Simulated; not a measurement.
# F6CrHg, r2SCAN +U: a self-consistent calculation at fixed positions

Program: an electronic-structure code (development build), plane waves with its own PAW datasets. The cell is strained, with displaced atoms. It was generated, and needn't be a real material.

## Input

Lengths are in Å, energies in eV and positions fractional. Keys for the starting density, mixing and convergence are left out.

```yaml
crystal:
  lattice:
    - [5.140439, -0.054463, 0.018767]
    - [-2.617386, 4.457237, 0.026198]
    - [0.048846, -2.915236, 4.777578]
  atoms:
    - { symbol: F, position: [0.281349, 0.877571, 0.81527] }
    - { symbol: F, position: [0.935472, 0.151808, 0.78632] }
    - { symbol: F, position: [0.59134, 0.565788, 0.798865] }
    - { symbol: F, position: [0.787331, 0.200246, 0.198488] }
    - { symbol: F, position: [0.144489, 0.894682, 0.242961] }
    - { symbol: F, position: [0.396614, 0.4745, 0.228386] }
    - { symbol: Cr, position: [0.001647, 0.027599, 0.006357] }
    - { symbol: Hg, position: [0.517694, 0.022966, 0.505765] }
kpoints:
  mp_grid: { grid: [4, 5, 4], shift: [0.0, 0.0, 0.0] }
magnetization:
  spin_polarized: true
scf:
  occupations: { method: methfessel_paxton, width: 0.0123 }
hamiltonian:
  pseudopotentials: { kind: paw }
  xc: r2scan
  hubbard:
    projectors: all-electron-ortho-atomic
    sites: [{ species: Cr, l: d, u: 2.19, j: 0.65 }]
basis:
  ecutwfc: 500
```

## Result

- Free energy: -22067.7936 eV per cell, -2758.4742 eV per atom (its zero depends on the PAW datasets)
- Energy extrapolated to zero smearing: -22067.7936 eV per cell
- Valence electrons: 76
- k-points at the start of the run: 42
- Spin: collinear
- Total spin moment of the cell: about 2.0 μB

Electrons near each atom are the smooth valence density's integral over a sphere (radii in Å: F 0.96, Cr 1.40, Hg 1.40). The spheres may overlap, only waves up to 11 Å⁻¹ are summed, and the values aren't ionic charges. The spin moments are the program's own, from other spheres that don't overlap.

| Atom | Electrons | Spin moment, μB |
|---|---|---|
| F 1 | 6.68 | -0.02 |
| F 2 | 6.76 | 0.00 |
| F 3 | 6.68 | -0.01 |
| F 4 | 6.71 | -0.01 |
| F 5 | 6.74 | -0.01 |
| F 6 | 6.71 | -0.01 |
| Cr 7 | 14.33 | 1.63 |
| Hg 8 | 18.39 | -0.02 |

Eigenvalues of the Hubbard occupation matrices (spin up; spin down):

- Cr 7 3d: 0.32 0.33 0.34 0.96 0.96; 0.11 0.12 0.18 0.28 0.29

Long-wave Fourier components of the smooth valence density, as its integral over the cell times exp(-iG·r), in electrons:

| h k l | d, Å | Re | Im |
|---|---|---|---|
| 0 0 1 | 4.801 | 4.30 | -0.47 |
| 1 -1 0 | 4.286 | -2.23 | 2.68 |
| 1 0 0 | 4.229 | -4.97 | -1.39 |
| 0 1 -1 | 4.214 | 0.52 | -1.83 |
| 1 -1 1 | 3.806 | 22.0 | 3.96 |
| 0 1 0 | 3.800 | 27.3 | -5.09 |
| 1 0 -1 | 3.734 | 26.5 | 0.38 |
| 1 -1 -1 | 2.810 | 21.2 | 1.57 |
| 1 0 1 | 2.808 | 17.2 | -2.61 |
| 0 1 -2 | 2.772 | 23.3 | -1.87 |
| 1 -2 1 | 2.584 | 0.75 | 2.29 |
| 2 -1 0 | 2.570 | 2.80 | 2.09 |
| 1 1 -1 | 2.537 | 10.6 | -2.80 |
| 0 1 1 | 2.433 | -5.09 | 0.99 |

This state isn't known to be the ground state.
